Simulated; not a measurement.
# PbGeS4Li2, r2SCAN: a self-consistent calculation at fixed positions

Program: an electronic-structure code (development build), plane waves with its own PAW datasets. The cell is strained, with displaced atoms. It was generated, and needn't be a real material.

## Input

Lengths are in Å, energies in eV and positions fractional. Keys for the starting density, mixing and convergence are left out.

```yaml
crystal:
  lattice:
    - [-3.614555, 3.464384, 3.845331]
    - [3.629401, -3.498752, 3.886695]
    - [3.354262, 3.238459, -3.874217]
  atoms:
    - { symbol: Pb, position: [0.996349, 0.981863, 0.97701] }
    - { symbol: Ge, position: [0.52562, 0.51035, 0.029573] }
    - { symbol: S, position: [0.473118, 0.469275, 0.617492] }
    - { symbol: S, position: [0.539653, 0.134899, 0.025165] }
    - { symbol: S, position: [0.868647, 0.860355, 0.369426] }
    - { symbol: S, position: [0.123311, 0.504376, 0.984535] }
    - { symbol: Li, position: [0.747885, 0.248302, 0.507642] }
    - { symbol: Li, position: [0.222295, 0.747758, 0.501299] }
kpoints:
  mp_grid: { grid: [4, 4, 4], shift: [0.5, 0.5, 0.0] }
magnetization:
  spin_polarized: false
scf:
  occupations: { method: fermi_dirac, width: 0.0189 }
  lower_state_search: "off"
hamiltonian:
  pseudopotentials: { kind: paw }
  xc: r2scan
basis:
  ecutwfc: 500
```

## Result

- Free energy: -20264.1128 eV per cell, -2533.0141 eV per atom (its zero depends on the PAW datasets)
- Energy extrapolated to zero smearing: -20264.1128 eV per cell
- Valence electrons: 58
- k-points at the start of the run: 32
- Spin: not polarised

Electrons near each atom are the smooth valence density's integral over a sphere (radii in Å: Pb 1.40, Ge 1.40, S 1.32, Li 1.40). The spheres may overlap, only waves up to 11 Å⁻¹ are summed, and the values aren't ionic charges.

| Atom | Electrons |
|---|---|
| Pb 1 | 11.73 |
| Ge 2 | 13.17 |
| S 3 | 5.30 |
| S 4 | 5.27 |
| S 5 | 5.48 |
| S 6 | 5.26 |
| Li 7 | 2.76 |
| Li 8 | 2.59 |

Long-wave Fourier components of the smooth valence density, as its integral over the cell times exp(-iG·r), in electrons:

| h k l | d, Å | Re | Im |
|---|---|---|---|
| 0 1 0 | 5.184 | -4.35 | 1.27 |
| 1 0 -1 | 5.168 | -4.84 | -1.15 |
| 0 1 -1 | 5.080 | -3.93 | -0.65 |
| 1 0 0 | 5.037 | -3.17 | 2.67 |
| 1 -1 0 | 5.020 | 19.7 | -2.29 |
| 0 0 1 | 4.652 | 19.5 | -1.02 |
| 1 1 -1 | 3.866 | 7.18 | -1.34 |
| 1 -1 -1 | 3.484 | 13.2 | -0.08 |
| 1 -1 1 | 3.344 | 11.8 | -1.58 |
| 0 2 -1 | 3.076 | 21.0 | -6.68 |
| 2 0 -1 | 3.050 | 19.9 | -9.39 |
| 1 1 -2 | 2.979 | 19.0 | 7.60 |
| 1 1 0 | 2.968 | 19.3 | 6.95 |
| 1 -2 0 | 2.957 | -1.91 | -7.20 |

This state isn't known to be the ground state.
